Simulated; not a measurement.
# Os8La4, r2SCAN: a self-consistent calculation at fixed positions

Program: an electronic-structure code (development build), plane waves with its own PAW datasets. The cell is a slab in vacuum. It was generated, and needn't be a real material.

## Input

Lengths are in Å, energies in eV and positions fractional. Keys for the starting density, mixing and convergence are left out.

```yaml
crystal:
  lattice:
    - [5.490872, 0.0, 0.0]
    - [2.8095, -4.777255, 0.0]
    - [0.0, 0.0, 24.40826103]
  atoms:
    - { symbol: Os, position: [0.871309, 0.851295, 0.46126411] }
    - { symbol: Os, position: [0.249999, 0.112462, 0.63177383] }
    - { symbol: Os, position: [0.886332, 0.342458, 0.45979715] }
    - { symbol: Os, position: [0.231042, 0.618976, 0.64526208] }
    - { symbol: Os, position: [0.700985, 0.724687, 0.36859637] }
    - { symbol: Os, position: [0.075409, 0.984872, 0.55566804] }
    - { symbol: Os, position: [0.365671, 0.858911, 0.45971517] }
    - { symbol: Os, position: [0.747946, 0.11488, 0.65175725] }
    - { symbol: La, position: [0.075859, 0.034783, 0.34824275] }
    - { symbol: La, position: [0.386585, 0.30158, 0.53038459] }
    - { symbol: La, position: [0.417662, 0.389869, 0.39117199] }
    - { symbol: La, position: [0.739868, 0.64178, 0.57428805] }
kpoints:
  mp_grid: { grid: [4, 4, 1], shift: [0.0, 0.0, 0.0] }
magnetization:
  spin_polarized: false
scf:
  occupations: { method: fermi_dirac }
  lower_state_search: "off"
hamiltonian:
  pseudopotentials: { kind: paw }
  xc: r2scan
efield:
  axis: 3
  dipole_correction: true
basis:
  ecutwfc: 500
```

## Result

- Free energy: -116231.6990 eV per cell, -9685.9749 eV per atom (its zero depends on the PAW datasets)
- Energy extrapolated to zero smearing: -116231.4311 eV per cell
- Valence electrons: 172
- k-points at the start of the run: 10
- Spin: not polarised

Electrons near each atom are the smooth valence density's integral over a sphere (radii in Å: Os 1.40, La 1.40). The spheres may overlap, only waves up to 11 Å⁻¹ are summed, and the values aren't ionic charges.

| Atom | Electrons |
|---|---|
| Os 1 | 14.86 |
| Os 2 | 14.93 |
| Os 3 | 14.88 |
| Os 4 | 14.63 |
| Os 5 | 14.77 |
| Os 6 | 15.01 |
| Os 7 | 14.92 |
| Os 8 | 14.57 |
| La 9 | 8.32 |
| La 10 | 8.40 |
| La 11 | 8.38 |
| La 12 | 8.35 |

Long-wave Fourier components of the smooth valence density, as its integral over the cell times exp(-iG·r), in electrons:

| h k l | d, Å | Re | Im |
|---|---|---|---|
| 0 0 1 | 24.408 | -136 | 10.5 |
| 0 0 2 | 12.204 | 55.2 | -9.53 |
| 0 0 3 | 8.136 | 15.0 | -4.27 |
| 0 0 4 | 6.102 | -36.0 | 21.1 |
| 0 0 5 | 4.882 | 13.0 | -28.8 |
| 1 1 0 | 4.788 | 9.21 | -9.02 |
| 0 1 0 | 4.777 | 23.6 | 8.09 |
| 1 0 0 | 4.733 | 12.8 | -2.33 |
| 1 1 1 | 4.699 | -19.4 | 20.1 |
| 1 1 -1 | 4.699 | 6.85 | 0.75 |
| 0 1 1 | 4.688 | -6.77 | -0.98 |
| 0 1 -1 | 4.688 | -30.3 | -14.1 |
| 1 0 1 | 4.646 | 3.10 | 4.14 |
| 1 0 -1 | 4.646 | -26.0 | -1.92 |

This state isn't known to be the ground state.
